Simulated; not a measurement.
# Al2Na2Si2, a composed functional: a self-consistent calculation at fixed positions

Program: an electronic-structure code (development build), plane waves with its own PAW datasets. The cell is a crystal's, with a point defect. It was generated, and needn't be a real material.

## Input

Lengths are in Å, energies in eV and positions fractional. Keys for the starting density, mixing and convergence are left out.

```yaml
crystal:
  lattice:
    - [4.231522, 0.012383, 0.029355]
    - [0.012383, 4.109641, -0.077878]
    - [0.052384, -0.138976, 7.289842]
  atoms:
    - { symbol: Al, position: [0.743804, 0.22223, 0.003273] }
    - { symbol: Al, position: [0.250451, 0.748231, 0.006261] }
    - { symbol: Na, position: [0.233164, 0.256361, 0.214229] }
    - { symbol: Si, position: [0.726893, 0.750826, 0.763773] }
    - { symbol: Na, position: [0.256779, 0.259016, 0.61539] }
    - { symbol: Si, position: [0.754098, 0.745017, 0.372461] }
kpoints:
  mp_grid: { grid: [4, 5, 3], shift: [0.0, 0.0, 0.0] }
magnetization:
  spin_polarized: false
scf:
  occupations: { method: tetrahedron }
  lower_state_search: "off"
hamiltonian:
  pseudopotentials: { kind: paw }
  xc: { exchange: { b88: 0.62, rpw86: 0.38 }, correlation: lda }
basis:
  ecutwfc: 420
```

## Result

- Free energy: -5427.7496 eV per cell, -904.6249 eV per atom (its zero depends on the PAW datasets)
- Valence electrons: 32
- k-points at the start of the run: 31
- Spin: not polarised

Electrons near each atom are the smooth valence density's integral over a sphere (radii in Å: Al 1.40, Na 1.40, Si 1.40). The spheres may overlap, only waves up to 11 Å⁻¹ are summed, and the values aren't ionic charges.

| Atom | Electrons |
|---|---|
| Al 1 | 2.03 |
| Al 2 | 2.01 |
| Na 3 | 8.63 |
| Si 4 | 3.19 |
| Na 5 | 8.24 |
| Si 6 | 2.88 |

Long-wave Fourier components of the smooth valence density, as the integral over the cell of the density times exp(-iG·r), in electrons:

| h k l | d, Å | Re | Im |
|---|---|---|---|
| 0 0 1 | 7.285 | -1.74 | -1.85 |
| 1 0 0 | 4.231 | 0.15 | -10.6 |
| 0 1 0 | 4.107 | -0.56 | -10.6 |
| 1 0 1 | 3.682 | -2.44 | 1.42 |
| 0 0 2 | 3.643 | -5.43 | -8.31 |
| 0 1 -1 | 3.638 | 3.19 | 2.63 |
| 1 0 -1 | 3.636 | 3.03 | 3.91 |
| 0 1 1 | 3.521 | -2.25 | 2.74 |
| 1 1 0 | 2.957 | -14.2 | 0.17 |
| 1 -1 0 | 2.938 | 14.1 | 1.23 |
| 1 0 2 | 2.780 | -10.8 | 4.05 |
| 0 1 -2 | 2.778 | 10.5 | 3.66 |
| 1 -1 1 | 2.760 | -3.77 | -1.39 |
| 1 1 -1 | 2.756 | 5.12 | -2.21 |

This state isn't known to be the ground state.
